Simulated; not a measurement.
# PbTiO3, r2SCAN with spin-orbit coupling: a self-consistent calculation at fixed positions

Program: an electronic-structure code (development build), plane waves with its own PAW datasets. The cell matches entry 2107521 of the Crystallography Open Database, at 1.048 times its volume per atom.

## Input

Lengths are in Å, energies in eV and positions fractional. Keys for the starting density, mixing and convergence are left out.

```yaml
crystal:
  lattice:
    - [3.959996, 0.0, 0.0]
    - [0.0, 3.959996, 0.0]
    - [0.0, 0.0, 4.214605]
  atoms:
    - { symbol: Pb, position: [0.0, 0.0, 0.0] }
    - { symbol: Ti, position: [0.5, 0.5, 0.5382], spin: 1, spin_axis: [0.0, 0.0, 1.0] }
    - { symbol: O, position: [0.5, 0.5, 0.113] }
    - { symbol: O, position: [0.5, 0.0, 0.615] }
    - { symbol: O, position: [0.0, 0.5, 0.615] }
kpoints:
  mp_grid: { grid: [5, 5, 4], shift: [0.0, 0.0, 0.0] }
magnetization:
  noncollinear: true
  spin_orbit: true
scf:
  occupations: { method: fermi_dirac, width: 0.1243 }
hamiltonian:
  pseudopotentials: { kind: paw_fr }
  xc: r2scan
basis:
  ecutwfc: 500
```

## Result

- Free energy: -16101.2683 eV per cell, -3220.2537 eV per atom (its zero depends on the PAW datasets)
- Energy extrapolated to zero smearing: -16101.2683 eV per cell
- Valence electrons: 44
- k-points at the start of the run: 19
- Spin: spinor wavefunctions, with every site's spin moment under 0.01 μB

Electrons near each atom are the smooth valence density's integral over a sphere (radii in Å: Pb 1.40, Ti 1.40, O 0.95). The spheres may overlap, only waves up to 11 Å⁻¹ are summed, and the values aren't ionic charges.

| Atom | Electrons |
|---|---|
| Pb 1 | 11.79 |
| Ti 2 | 11.75 |
| O 3 | 5.70 |
| O 4 | 5.71 |
| O 5 | 5.71 |

Long-wave Fourier components of the smooth valence density, as its integral over the cell times exp(-iG·r), in electrons:

| h k l | d, Å | Re | Im |
|---|---|---|---|
| 0 0 1 | 4.215 | -2.75 | 5.56 |
| 0 1 0 | 3.960 | -4.32 | 0.00 |
| 1 0 0 | 3.960 | -4.32 | 0.00 |
| 0 1 1 | 2.886 | 10.5 | 1.22 |
| 0 1 -1 | 2.886 | 10.5 | -1.22 |
| 1 0 1 | 2.886 | 10.5 | 1.22 |
| 1 0 -1 | 2.886 | 10.5 | -1.22 |
| 1 1 0 | 2.800 | 9.33 | 0.00 |
| 1 -1 0 | 2.800 | 9.33 | 0.00 |
| 1 1 1 | 2.332 | 8.25 | -5.96 |
| 1 1 -1 | 2.332 | 8.25 | 5.96 |
| 1 -1 1 | 2.332 | 8.25 | -5.96 |
| 1 -1 -1 | 2.332 | 8.25 | 5.96 |
| 0 0 2 | 2.107 | 10.5 | -12.1 |

This state isn't known to be the ground state.
